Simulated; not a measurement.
# Ti10Sb4Rh2, PBE: a self-consistent calculation at fixed positions

Program: an electronic-structure code (development build), plane waves with its own PAW datasets. The cell is a crystal's, with a point defect. It was generated, and needn't be a real material.

## Input

Lengths are in Å, energies in eV and positions fractional. Keys for the starting density, mixing and convergence are left out.

```yaml
crystal:
  lattice:
    - [0.138175, -0.02591, 5.458115]
    - [5.283685, -5.421327, 2.89095]
    - [5.070065, 5.345882, -2.618292]
  atoms:
    - { symbol: Ti, position: [0.198769, 0.866862, 0.278131] }
    - { symbol: Ti, position: [0.078354, 0.711943, 0.850284] }
    - { symbol: Ti, position: [0.796455, 0.136567, 0.711193] }
    - { symbol: Ti, position: [0.91911, 0.288114, 0.14305] }
    - { symbol: Ti, position: [0.287811, 0.289048, 0.865582] }
    - { symbol: Ti, position: [0.435421, 0.855941, 0.716178] }
    - { symbol: Ti, position: [0.715003, 0.712834, 0.141937] }
    - { symbol: Ti, position: [0.575134, 0.146296, 0.279217] }
    - { symbol: Sb, position: [0.728134, 0.505423, 0.496953] }
    - { symbol: Ti, position: [0.264264, 0.495057, 0.507474] }
    - { symbol: Rh, position: [0.247327, 0.009009, 0.002227] }
    - { symbol: Rh, position: [0.752155, 0.99212, 0.008168] }
    - { symbol: Sb, position: [0.671647, 0.495842, 0.822967] }
    - { symbol: Sb, position: [0.17172, 0.166632, 0.49919] }
    - { symbol: Ti, position: [0.351079, 0.498029, 0.1765] }
    - { symbol: Sb, position: [0.849914, 0.825975, 0.499223] }
kpoints:
  mp_grid: { grid: [4, 3, 3], shift: [0.0, 0.5, 0.5] }
magnetization:
  spin_polarized: false
scf:
  occupations: { method: methfessel_paxton, width: 0.0205 }
  lower_state_search: "off"
hamiltonian:
  pseudopotentials: { kind: paw }
  xc: pbe
basis:
  ecutwfc: 420
```

## Result

- Free energy: -63744.0510 eV per cell, -3984.0032 eV per atom (its zero depends on the PAW datasets)
- Energy extrapolated to zero smearing: -63744.0513 eV per cell
- Valence electrons: 214
- k-points at the start of the run: 19
- Spin: not polarised

Electrons near each atom are the smooth valence density's integral over a sphere (radii in Å: Ti 1.40, Sb 1.40, Rh 1.40). The spheres may overlap, only waves up to 11 Å⁻¹ are summed, and the values aren't ionic charges.

| Atom | Electrons |
|---|---|
| Ti 1 | 10.81 |
| Ti 2 | 10.75 |
| Ti 3 | 10.77 |
| Ti 4 | 10.77 |
| Ti 5 | 10.76 |
| Ti 6 | 10.78 |
| Ti 7 | 10.76 |
| Ti 8 | 10.81 |
| Sb 9 | 13.36 |
| Ti 10 | 11.01 |
| Rh 11 | 16.37 |
| Rh 12 | 16.40 |
| Sb 13 | 13.37 |
| Sb 14 | 13.34 |
| Ti 15 | 10.93 |
| Sb 16 | 13.36 |

Long-wave Fourier components of the smooth valence density, as its integral over the cell times exp(-iG·r), in electrons:

| h k l | d, Å | Re | Im |
|---|---|---|---|
| 0 1 0 | 7.502 | 12.9 | -0.41 |
| 0 0 1 | 7.399 | 9.26 | 1.13 |
| 0 1 -1 | 5.370 | 19.9 | 2.51 |
| 0 1 1 | 5.171 | 17.2 | -4.49 |
| 1 1 0 | 4.929 | 1.90 | -3.50 |
| 1 1 -1 | 4.879 | -2.57 | 0.75 |
| 1 0 0 | 4.844 | 0.06 | 4.71 |
| 1 0 -1 | 4.724 | -1.64 | -0.49 |
| 0 2 0 | 3.751 | 15.0 | 0.18 |
| 0 0 2 | 3.699 | 14.6 | -1.89 |
| 1 2 -1 | 3.658 | 9.97 | 0.42 |
| 1 2 0 | 3.646 | -13.9 | 3.10 |
| 1 1 1 | 3.607 | 7.20 | 0.15 |
| 1 0 1 | 3.605 | -7.23 | -0.84 |

This state isn't known to be the ground state.
